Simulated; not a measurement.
# In11La3, PBE: a self-consistent calculation at fixed positions

Program: an electronic-structure code (development build), plane waves with its own PAW datasets. The cell is a known structure type with other elements put in, at an estimated volume. It was generated, and needn't be a real material.

## Input

Lengths are in Å, energies in eV and positions fractional. Keys for the starting density, mixing and convergence are left out.

```yaml
crystal:
  lattice:
    - [-2.44295, 7.065942, 5.560703]
    - [4.8859, 0.0, 0.0]
    - [2.44295, 7.065942, -5.560703]
  atoms:
    - { symbol: In, position: [0.5, 0.0, 0.5] }
    - { symbol: In, position: [0.69543, 0.5, 0.69543] }
    - { symbol: In, position: [0.30457, 0.5, 0.30457] }
    - { symbol: In, position: [0.7152, 0.34257, 0.03006] }
    - { symbol: In, position: [0.96994, 0.34257, 0.2848] }
    - { symbol: In, position: [0.2848, 0.65743, 0.96994] }
    - { symbol: In, position: [0.03006, 0.65743, 0.7152] }
    - { symbol: In, position: [0.42283, 0.14751, 0.12781] }
    - { symbol: In, position: [0.87219, 0.14751, 0.57717] }
    - { symbol: In, position: [0.57717, 0.85249, 0.87219] }
    - { symbol: In, position: [0.12781, 0.85249, 0.42283] }
    - { symbol: La, position: [0.0, 0.0, 0.0] }
    - { symbol: La, position: [0.31016, 0.31016, 0.68984] }
    - { symbol: La, position: [0.68984, 0.68984, 0.31016] }
kpoints:
  mp_grid: { grid: [2, 4, 2], shift: [0.5, 0.5, 0.5] }
magnetization:
  spin_polarized: false
scf:
  occupations: { method: fermi_dirac }
  lower_state_search: "off"
hamiltonian:
  pseudopotentials: { kind: paw }
  xc: pbe
basis:
  ecutwfc: 420
```

## Result

- Free energy: -80327.4263 eV per cell, -5737.6733 eV per atom (its zero depends on the PAW datasets)
- Energy extrapolated to zero smearing: -80327.2689 eV per cell
- Valence electrons: 176
- k-points at the start of the run: 6
- Spin: not polarised

Electrons near each atom are the smooth valence density's integral over a sphere (radii in Å: In 1.40, La 1.40). The spheres may overlap, only waves up to 11 Å⁻¹ are summed, and the values aren't ionic charges.

| Atom | Electrons |
|---|---|
| In 1 | 11.48 |
| In 2 | 11.53 |
| In 3 | 11.53 |
| In 4 | 11.56 |
| In 5 | 11.56 |
| In 6 | 11.56 |
| In 7 | 11.56 |
| In 8 | 11.53 |
| In 9 | 11.53 |
| In 10 | 11.53 |
| In 11 | 11.53 |
| La 12 | 8.21 |
| La 13 | 8.22 |
| La 14 | 8.22 |

Long-wave Fourier components of the smooth valence density, as its integral over the cell times exp(-iG·r), in electrons:

| h k l | d, Å | Re | Im |
|---|---|---|---|
| 0 0 1 | 8.740 | -3.79 | 0.00 |
| 1 0 0 | 8.740 | -3.79 | 0.00 |
| 1 0 1 | 7.066 | -24.9 | 0.00 |
| 1 0 -1 | 5.561 | -0.28 | 0.00 |
| 0 1 1 | 4.618 | -17.2 | 0.00 |
| 1 -1 0 | 4.618 | -17.2 | 0.00 |
| 0 1 0 | 4.473 | -6.23 | 0.00 |
| 1 -1 -1 | 4.473 | -6.21 | 0.00 |
| 0 0 2 | 4.370 | 2.56 | 0.00 |
| 2 0 0 | 4.370 | 2.56 | 0.00 |
| 1 0 2 | 4.338 | 3.52 | 0.00 |
| 2 0 1 | 4.338 | 3.52 | 0.00 |
| 1 -1 1 | 3.780 | 4.40 | 0.00 |
| 0 1 2 | 3.780 | 4.40 | 0.00 |

This state isn't known to be the ground state.
